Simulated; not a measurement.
# As4Sr4, PBEsol: a self-consistent calculation at fixed positions

Program: an electronic-structure code (development build), plane waves with its own PAW datasets. The cell is a known structure type with other elements put in, at an estimated volume. It was generated, and needn't be a real material.

## Input

Lengths are in Å, energies in eV and positions fractional. Keys for the starting density, mixing and convergence are left out.

```yaml
crystal:
  lattice:
    - [8.368702, 0.0, 0.0]
    - [0.0, 4.816088, 0.0]
    - [0.0, 0.0, 6.429506]
  atoms:
    - { symbol: As, position: [0.033, 0.25, 0.631] }
    - { symbol: As, position: [0.467, 0.75, 0.131] }
    - { symbol: As, position: [0.533, 0.25, 0.869] }
    - { symbol: As, position: [0.967, 0.75, 0.369] }
    - { symbol: Sr, position: [0.18, 0.25, 0.129] }
    - { symbol: Sr, position: [0.32, 0.75, 0.629] }
    - { symbol: Sr, position: [0.68, 0.25, 0.371] }
    - { symbol: Sr, position: [0.82, 0.75, 0.871] }
kpoints:
  mp_grid: { grid: [2, 4, 3], shift: [0.0, 0.0, 0.0] }
magnetization:
  spin_polarized: false
scf:
  occupations: { method: gaussian, width: 0.2356 }
  lower_state_search: "off"
hamiltonian:
  pseudopotentials: { kind: paw }
  xc: pbesol
basis:
  ecutwfc: 420
```

## Result

- Free energy: -33227.2319 eV per cell, -4153.4040 eV per atom (its zero depends on the PAW datasets)
- Energy extrapolated to zero smearing: -33227.1132 eV per cell
- Valence electrons: 100
- k-points at the start of the run: 12
- Spin: not polarised

Electrons near each atom are the smooth valence density's integral over a sphere (radii in Å: As 1.40, Sr 1.40). The spheres may overlap, only waves up to 11 Å⁻¹ are summed, and the values aren't ionic charges.

| Atom | Electrons |
|---|---|
| As 1 | 13.86 |
| As 2 | 13.86 |
| As 3 | 13.86 |
| As 4 | 13.86 |
| Sr 5 | 7.98 |
| Sr 6 | 7.98 |
| Sr 7 | 7.98 |
| Sr 8 | 7.98 |

Long-wave Fourier components of the smooth valence density, as the integral over the cell of the density times exp(-iG·r), in electrons:

| h k l | d, Å | Re | Im |
|---|---|---|---|
| 1 0 1 | 5.098 | -26.0 | 0.00 |
| 1 0 -1 | 5.098 | -26.0 | 0.00 |
| 2 0 0 | 4.184 | 27.9 | 0.00 |
| 0 1 1 | 3.855 | 17.1 | 0.00 |
| 0 1 -1 | 3.855 | -17.1 | 0.00 |
| 2 0 1 | 3.507 | 0.79 | 0.00 |
| 2 0 -1 | 3.507 | -0.79 | 0.00 |
| 1 1 1 | 3.501 | -7.32 | 0.00 |
| 1 1 -1 | 3.501 | -7.32 | 0.00 |
| 1 -1 1 | 3.501 | 7.32 | 0.00 |
| 1 -1 -1 | 3.501 | 7.32 | 0.00 |
| 0 0 2 | 3.215 | -4.32 | 0.00 |
| 2 1 0 | 3.159 | -31.8 | 0.00 |
| 2 -1 0 | 3.159 | 31.8 | 0.00 |

This state isn't known to be the ground state.
